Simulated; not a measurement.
# LaBr4, PBE: a self-consistent calculation at fixed positions

Program: an electronic-structure code (development build), plane waves with its own PAW datasets. The system is an isolated atom, molecule or cluster in a periodic box.

## Input

Lengths are in Å, energies in eV and positions fractional. Keys for the starting density, mixing and convergence are left out.

```yaml
crystal:
  lattice:
    - [14.343949, 0.0, 0.0]
    - [0.0, 14.343949, 0.0]
    - [0.0, 0.0, 14.343949]
  atoms:
    - { symbol: La, position: [0.5, 0.5, 0.5] }
    - { symbol: Br, position: [0.627180635, 0.627180635, 0.627180635] }
    - { symbol: Br, position: [0.627180635, 0.372819365, 0.372819365] }
    - { symbol: Br, position: [0.372819365, 0.627180635, 0.372819365] }
    - { symbol: Br, position: [0.372819365, 0.372819365, 0.627180635] }
kpoints:
  mp_grid: { grid: [1, 1, 1], shift: [0.0, 0.0, 0.0] }
magnetization:
  spin_polarized: true
scf:
  occupations: { method: cold, width: 0.0352 }
hamiltonian:
  pseudopotentials: { kind: paw }
  xc: pbe
basis:
  ecutwfc: 420
```

## Result

- Free energy: -17387.3544 eV per cell, -3477.4709 eV per atom (its zero depends on the PAW datasets)
- Energy extrapolated to zero smearing: -17387.3502 eV per cell
- Valence electrons: 39
- k-points at the start of the run: 1
- Spin: collinear
- Total spin moment of the cell: about -1.0 μB

Electrons near each atom are the smooth valence density's integral over a sphere (radii in Å: La 1.40, Br 1.40). The spheres may overlap, only waves up to 11 Å⁻¹ are summed, and the values aren't ionic charges. The spin moments are the program's own, from other spheres that don't overlap.

| Atom | Electrons | Spin moment, μB |
|---|---|---|
| La 1 | 7.96 | 0.01 |
| Br 2 | 5.92 | -0.21 |
| Br 3 | 5.92 | -0.21 |
| Br 4 | 5.92 | -0.21 |
| Br 5 | 5.92 | -0.21 |

Long-wave Fourier components of the smooth valence density, as its integral over the cell times exp(-iG·r), in electrons:

| h k l | d, Å | Re | Im |
|---|---|---|---|
| 0 0 1 | 14.344 | -29.0 | 0.00 |
| 0 1 0 | 14.344 | -29.0 | 0.00 |
| 1 0 0 | 14.344 | -29.0 | 0.00 |
| 0 1 1 | 10.143 | 22.1 | 0.00 |
| 0 1 -1 | 10.143 | 22.1 | 0.00 |
| 1 0 1 | 10.143 | 22.1 | 0.00 |
| 1 0 -1 | 10.143 | 22.1 | 0.00 |
| 1 1 0 | 10.143 | 22.1 | 0.00 |
| 1 -1 0 | 10.143 | 22.1 | 0.00 |
| 1 1 1 | 8.281 | -17.4 | -9.33 |
| 1 1 -1 | 8.281 | -17.4 | 9.33 |
| 1 -1 1 | 8.281 | -17.4 | 9.33 |
| 1 -1 -1 | 8.281 | -17.4 | -9.33 |
| 0 0 2 | 7.172 | 7.82 | 0.00 |

This state isn't known to be the ground state.
